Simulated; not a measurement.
# Ni2S2, PBE +U with spin-orbit coupling: a self-consistent calculation at fixed positions

Program: an electronic-structure code (development build), plane waves with its own PAW datasets. The cell is a known structure type with other elements put in, then strained and with its atoms displaced. It was generated, and needn't be a real material.

## Input

Lengths are in Å, energies in eV and positions fractional. Keys for the starting density, mixing and convergence are left out.

```yaml
crystal:
  lattice:
    - [2.640089, 1.974778, 0.01448]
    - [2.590066, -1.90652, -0.010766]
    - [0.941632, -0.02496, -5.880513]
  atoms:
    - { symbol: Ni, position: [0.494896, 0.993968, 4.3e-05], spin: 2, spin_axis: [0.15811, -0.00419, -0.98741] }
    - { symbol: Ni, position: [0.028756, 0.48419, 0.504921], spin: 2, spin_axis: [0.15811, -0.00419, -0.98741] }
    - { symbol: S, position: [0.935347, 0.096212, 0.259066] }
    - { symbol: S, position: [0.095528, 0.916028, 0.743481] }
kpoints:
  mp_grid: { grid: [6, 6, 3], shift: [0.5, 0.5, 0.0] }
magnetization:
  noncollinear: true
  spin_orbit: true
scf:
  occupations: { method: fermi_dirac }
hamiltonian:
  pseudopotentials: { kind: paw_fr }
  xc: pbe
  hubbard:
    projectors: all-electron-ortho-atomic
    sites: [{ species: Ni, l: d, u_eff: 4.0 }]
basis:
  ecutwfc: 420
```

## Result

- Free energy: -13481.7788 eV per cell, -3370.4447 eV per atom (its zero depends on the PAW datasets)
- Energy extrapolated to zero smearing: -13481.7713 eV per cell
- Valence electrons: 48
- k-points at the start of the run: 108
- Spin: spinor wavefunctions
- Total spin moment of the cell: about (0.0, 0.0, 0.0) μB

Electrons near each atom are the smooth valence density's integral over a sphere (radii in Å: Ni 1.38, S 1.32). The spheres may overlap, only waves up to 11 Å⁻¹ are summed, and the values aren't ionic charges. The spin moments are the program's own, under a smooth weight round each atom that overlaps its neighbours', so an atom can show some of a neighbour's spin and they needn't add up to the total.

| Atom | Electrons | Spin moment (x, y, z), μB |
|---|---|---|
| Ni 1 | 17.77 | 0.01, -0.01, 0.01 |
| Ni 2 | 18.18 | 0.00, -0.01, 0.01 |
| S 3 | 5.52 | 0.00, 0.01, 0.00 |
| S 4 | 5.59 | 0.00, 0.00, 0.00 |

Eigenvalues of the Hubbard occupation matrices (spin and orbital together):

- Ni 1 3d: 0.49 0.51 0.96 0.96 0.97 0.98 0.98 0.98 0.98 0.98
- Ni 2 3d: 0.55 0.56 0.96 0.96 0.96 0.96 0.97 0.97 0.97 0.98

Long-wave Fourier components of the smooth valence density, as its integral over the cell times exp(-iG·r), in electrons:

| h k l | d, Å | Re | Im |
|---|---|---|---|
| 0 0 1 | 5.881 | -0.49 | 0.51 |
| 1 0 0 | 3.144 | 4.63 | -3.43 |
| 0 1 0 | 3.062 | 4.52 | -1.03 |
| 0 0 2 | 2.940 | 21.9 | -0.76 |
| 1 0 1 | 2.877 | -24.3 | 2.14 |
| 0 1 1 | 2.839 | 23.8 | 1.54 |
| 1 0 -1 | 2.679 | -27.7 | 1.67 |
| 0 1 -1 | 2.607 | 27.1 | 2.07 |
| 1 1 0 | 2.582 | -21.3 | -0.40 |
| 1 1 1 | 2.514 | -0.41 | -2.20 |
| 1 0 2 | 2.245 | -2.72 | -2.89 |
| 0 1 2 | 2.240 | -2.08 | 0.12 |
| 1 1 -1 | 2.238 | 0.07 | -1.39 |
| 1 1 2 | 2.112 | -23.9 | 1.07 |

This state isn't known to be the ground state.
